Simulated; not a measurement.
# Na4Ag2As2, r2SCAN: a self-consistent calculation at fixed positions

Program: an electronic-structure code (development build), plane waves with its own PAW datasets. The cell is disordered. It was generated, and needn't be a real material.

## Input

Lengths are in Å, energies in eV and positions fractional. Keys for the starting density, mixing and convergence are left out.

```yaml
crystal:
  lattice:
    - [6.400369, -0.391304, -0.788765]
    - [-0.038478, 5.380478, -0.312481]
    - [-0.889969, -1.727495, 5.947656]
  atoms:
    - { symbol: Na, position: [0.962964, 0.785913, 0.971168] }
    - { symbol: Na, position: [0.322488, 0.085919, 0.417024] }
    - { symbol: Na, position: [0.26186, 0.161405, 0.892029] }
    - { symbol: Na, position: [0.469921, 0.64211, 0.804814] }
    - { symbol: Ag, position: [0.499773, 0.57906, 0.32563] }
    - { symbol: Ag, position: [0.693604, 0.07884, 0.249105] }
    - { symbol: As, position: [0.881253, 0.509987, 0.235] }
    - { symbol: As, position: [0.032972, 0.405478, 0.592068] }
kpoints:
  mp_grid: { grid: [3, 4, 3], shift: [0.5, 0.0, 0.5] }
magnetization:
  spin_polarized: false
scf:
  occupations: { method: fermi_dirac }
  lower_state_search: "off"
hamiltonian:
  pseudopotentials: { kind: paw }
  xc: r2scan
basis:
  ecutwfc: 500
```

## Result

- Free energy: -30890.6391 eV per cell, -3861.3299 eV per atom (its zero depends on the PAW datasets)
- Energy extrapolated to zero smearing: -30890.5963 eV per cell
- Valence electrons: 104
- k-points at the start of the run: 19
- Spin: not polarised

Electrons near each atom are the smooth valence density's integral over a sphere (radii in Å: Na 1.40, Ag 1.40, As 1.40). The spheres may overlap, only waves up to 11 Å⁻¹ are summed, and the values aren't ionic charges.

| Atom | Electrons |
|---|---|
| Na 1 | 8.37 |
| Na 2 | 8.36 |
| Na 3 | 8.28 |
| Na 4 | 8.33 |
| Ag 5 | 18.01 |
| Ag 6 | 18.05 |
| As 7 | 13.97 |
| As 8 | 14.08 |

Long-wave Fourier components of the smooth valence density, as the integral over the cell of the density times exp(-iG·r), in electrons:

| h k l | d, Å | Re | Im |
|---|---|---|---|
| 1 0 0 | 6.198 | -4.14 | 7.35 |
| 0 0 1 | 5.678 | -7.66 | -27.7 |
| 0 1 0 | 5.029 | -15.9 | -3.31 |
| 1 0 -1 | 4.917 | -22.4 | -8.71 |
| 0 1 -1 | 4.679 | 12.5 | 9.97 |
| 1 -1 0 | 4.234 | -1.58 | 5.65 |
| 1 1 -1 | 3.898 | -2.41 | 18.9 |
| 1 0 1 | 3.708 | 29.4 | 15.8 |
| 1 1 0 | 3.643 | -11.6 | -8.49 |
| 1 -1 1 | 3.589 | 5.12 | -1.98 |
| 0 1 1 | 3.237 | 8.43 | 8.78 |
| 1 -1 -1 | 3.227 | 10.4 | -20.6 |
| 2 0 -1 | 3.104 | -10.5 | -2.99 |
| 2 0 0 | 3.099 | 14.8 | 9.54 |

This state isn't known to be the ground state.
